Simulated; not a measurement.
# Y6Sb2O6, a composed functional: a self-consistent calculation at fixed positions

Program: an electronic-structure code (development build), plane waves with its own PAW datasets. The cell is a known structure type with other elements put in, then strained and with its atoms displaced. It was generated, and needn't be a real material.

## Input

Lengths are in Å, energies in eV and positions fractional. Keys for the starting density, mixing and convergence are left out.

```yaml
crystal:
  lattice:
    - [0.011908, 3.915402, 0.003103]
    - [6.680415, -1.937424, -0.029881]
    - [-0.943469, 1.946367, -10.513652]
  atoms:
    - { symbol: "Y", position: [0.092328, 0.801247, 0.556071] }
    - { symbol: "Y", position: [0.877264, 0.200957, 0.441932] }
    - { symbol: "Y", position: [0.331655, 0.892578, 0.20778] }
    - { symbol: "Y", position: [0.662424, 0.102604, 0.793015] }
    - { symbol: "Y", position: [0.874981, 0.654288, 0.907992] }
    - { symbol: "Y", position: [0.122261, 0.34356, 0.096658] }
    - { symbol: Sb, position: [0.391665, 0.451381, 0.680381] }
    - { symbol: Sb, position: [0.609477, 0.563177, 0.313997] }
    - { symbol: O, position: [0.289482, 0.029466, 0.408769] }
    - { symbol: O, position: [0.699357, 0.973151, 0.584645] }
    - { symbol: O, position: [0.323612, 0.680035, 0.026181] }
    - { symbol: O, position: [0.669527, 0.301455, 0.981965] }
    - { symbol: O, position: [0.936957, 0.072614, 0.204851] }
    - { symbol: O, position: [0.069472, 0.93864, 0.799597] }
kpoints:
  mp_grid: { grid: [5, 3, 2], shift: [0.5, 0.0, 0.0] }
magnetization:
  spin_polarized: false
scf:
  occupations: { method: fermi_dirac, width: 0.0292 }
  lower_state_search: "off"
hamiltonian:
  pseudopotentials: { kind: paw }
  xc: { exchange: r2scan, correlation: pbe }
basis:
  ecutwfc: 500
```

## Result

- Free energy: -39592.8412 eV per cell, -2828.0601 eV per atom (its zero depends on the PAW datasets)
- Energy extrapolated to zero smearing: -39592.8412 eV per cell
- Valence electrons: 132
- k-points at the start of the run: 16
- Spin: not polarised

Electrons near each atom are the smooth valence density's integral over a sphere (radii in Å: Y 1.40, Sb 1.40, O 0.95). The spheres may overlap, only waves up to 11 Å⁻¹ are summed, and the values aren't ionic charges.

| Atom | Electrons |
|---|---|
| Y 1 | 8.82 |
| Y 2 | 8.81 |
| Y 3 | 8.89 |
| Y 4 | 8.88 |
| Y 5 | 8.78 |
| Y 6 | 8.85 |
| Sb 7 | 13.24 |
| Sb 8 | 13.27 |
| O 9 | 5.79 |
| O 10 | 5.80 |
| O 11 | 5.73 |
| O 12 | 5.72 |
| O 13 | 5.73 |
| O 14 | 5.73 |

Long-wave Fourier components of the smooth valence density, as its integral over the cell times exp(-iG·r), in electrons:

| h k l | d, Å | Re | Im |
|---|---|---|---|
| 0 0 1 | 10.519 | -3.50 | -1.16 |
| 0 1 0 | 6.662 | 2.06 | 0.53 |
| 0 1 -1 | 5.860 | -10.9 | -0.66 |
| 0 1 1 | 5.422 | -9.45 | -0.40 |
| 0 0 2 | 5.260 | -6.12 | -0.64 |
| 0 1 -2 | 4.312 | -0.81 | -2.39 |
| 0 1 2 | 3.966 | -3.49 | 1.07 |
| 1 0 0 | 3.720 | -2.01 | 0.57 |
| 1 -1 1 | 3.707 | -5.42 | 0.03 |
| 1 0 1 | 3.687 | 0.46 | -0.98 |
| 1 -1 0 | 3.678 | 4.93 | 0.64 |
| 0 0 3 | 3.506 | 4.20 | 0.76 |
| 1 0 -1 | 3.352 | 6.38 | -0.51 |
| 1 -1 2 | 3.339 | 3.69 | -0.99 |

This state isn't known to be the ground state.
